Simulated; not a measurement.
# Ag4S2, r2SCAN: a self-consistent calculation at fixed positions

Program: an electronic-structure code (development build), plane waves with its own PAW datasets. The cell matches entry 1509708 of the Crystallography Open Database, at 1.047 times its volume per atom.

## Input

Lengths are in Å, energies in eV and positions fractional. Keys for the starting density, mixing and convergence are left out.

```yaml
crystal:
  lattice:
    - [4.26451316, 0.0, 0.0]
    - [0.0, 6.96537149, 0.0]
    - [-5.68570278, 0.0, 8.0421103]
  atoms:
    - { symbol: Ag, position: [0.0, 0.0, 0.5] }
    - { symbol: Ag, position: [0.0, 0.5, 0.5] }
    - { symbol: S, position: [0.5, 0.25, 0.25] }
    - { symbol: S, position: [0.5, 0.75, 0.75] }
    - { symbol: Ag, position: [0.75, 0.375, 0.875] }
    - { symbol: Ag, position: [0.25, 0.875, 0.125] }
kpoints:
  mp_grid: { grid: [5, 3, 3], shift: [0.5, 0.5, 0.5] }
magnetization:
  spin_polarized: false
scf:
  occupations: { method: cold, width: 0.1719 }
  lower_state_search: "off"
hamiltonian:
  pseudopotentials: { kind: paw }
  xc: r2scan
basis:
  ecutwfc: 500
```

## Result

- Free energy: -32222.3425 eV per cell, -5370.3904 eV per atom (its zero depends on the PAW datasets)
- Energy extrapolated to zero smearing: -32222.3466 eV per cell
- Valence electrons: 88
- k-points at the start of the run: 16
- Spin: not polarised

Electrons near each atom are the smooth valence density's integral over a sphere (radii in Å: Ag 1.40, S 1.32). The spheres may overlap, only waves up to 11 Å⁻¹ are summed, and the values aren't ionic charges.

| Atom | Electrons |
|---|---|
| Ag 1 | 17.77 |
| Ag 2 | 17.77 |
| S 3 | 5.02 |
| S 4 | 5.02 |
| Ag 5 | 17.71 |
| Ag 6 | 17.71 |

Long-wave Fourier components of the smooth valence density, as the integral over the cell of the density times exp(-iG·r), in electrons:

| h k l | d, Å | Re | Im |
|---|---|---|---|
| 0 0 1 | 8.042 | -10.5 | 0.00 |
| 0 1 1 | 5.265 | 6.69 | -16.4 |
| 0 1 -1 | 5.265 | -6.69 | 16.4 |
| 1 0 -1 | 4.199 | -8.95 | 0.00 |
| 0 0 2 | 4.021 | 22.0 | 0.00 |
| 1 0 -2 | 4.021 | 67.0 | 0.00 |
| 1 1 -1 | 3.596 | 7.46 | -14.2 |
| 1 -1 -1 | 3.596 | -7.46 | -14.2 |
| 0 2 0 | 3.483 | 21.3 | 27.8 |
| 0 1 2 | 3.482 | 19.6 | -19.6 |
| 0 1 -2 | 3.482 | -19.6 | 19.6 |
| 1 0 0 | 3.482 | 21.2 | 0.00 |
| 0 2 1 | 3.196 | -26.3 | 18.7 |
| 0 2 -1 | 3.196 | -26.3 | 18.7 |

This state isn't known to be the ground state.
